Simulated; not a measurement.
# Ho2Rh4, PBE: a self-consistent calculation at fixed positions

Program: an electronic-structure code (development build), plane waves with its own PAW datasets. The cell is a known structure type with other elements put in, then strained and with its atoms displaced. It was generated, and needn't be a real material.

## Input

Lengths are in Å, energies in eV and positions fractional. Keys for the starting density, mixing and convergence are left out.

```yaml
crystal:
  lattice:
    - [0.036819, 3.591385, 3.593079]
    - [3.572985, 0.035936, 3.593962]
    - [3.606702, 3.625985, 0.002219]
  atoms:
    - { symbol: Ho, position: [0.014467, 0.978933, 0.004677] }
    - { symbol: Ho, position: [0.247852, 0.240347, 0.26073] }
    - { symbol: Rh, position: [0.616888, 0.636349, 0.623967] }
    - { symbol: Rh, position: [0.138028, 0.624776, 0.626141] }
    - { symbol: Rh, position: [0.621461, 0.613905, 0.14209] }
    - { symbol: Rh, position: [0.620524, 0.123197, 0.64032] }
kpoints:
  mp_grid: { grid: [5, 5, 4], shift: [0.5, 0.5, 0.5] }
magnetization:
  spin_polarized: false
scf:
  occupations: { method: fermi_dirac }
  lower_state_search: "off"
hamiltonian:
  pseudopotentials: { kind: paw }
  xc: pbe
basis:
  ecutwfc: 420
```

## Result

- Free energy: -48247.9233 eV per cell, -8041.3206 eV per atom (its zero depends on the PAW datasets)
- Energy extrapolated to zero smearing: -48247.2496 eV per cell
- Valence electrons: 110
- k-points at the start of the run: 50
- Spin: not polarised

Electrons near each atom are the smooth valence density's integral over a sphere (radii in Å: Ho 1.40, Rh 1.40). The spheres may overlap, only waves up to 11 Å⁻¹ are summed, and the values aren't ionic charges.

| Atom | Electrons |
|---|---|
| Ho 1 | 19.25 |
| Ho 2 | 19.26 |
| Rh 3 | 16.74 |
| Rh 4 | 16.77 |
| Rh 5 | 16.73 |
| Rh 6 | 16.74 |

Long-wave Fourier components of the smooth valence density, as its integral over the cell times exp(-iG·r), in electrons:

| h k l | d, Å | Re | Im |
|---|---|---|---|
| 1 1 1 | 4.168 | -3.81 | -0.76 |
| 0 0 1 | 4.165 | -3.60 | 1.86 |
| 0 1 0 | 4.113 | -1.36 | 4.61 |
| 1 0 0 | 4.111 | -3.94 | -0.80 |
| 1 1 0 | 3.592 | 1.40 | -0.50 |
| 1 0 1 | 3.590 | 1.91 | -1.05 |
| 0 1 1 | 3.571 | 0.55 | 1.63 |
| 1 1 2 | 2.557 | 23.8 | -2.00 |
| 2 1 1 | 2.540 | 23.9 | 0.31 |
| 0 1 -1 | 2.539 | 23.7 | 0.21 |
| 1 2 1 | 2.534 | 23.6 | 3.42 |
| 1 0 -1 | 2.531 | 23.7 | 1.26 |
| 1 -1 0 | 2.507 | 23.1 | -1.90 |
| 2 1 2 | 2.176 | 19.8 | -22.6 |

This state isn't known to be the ground state.
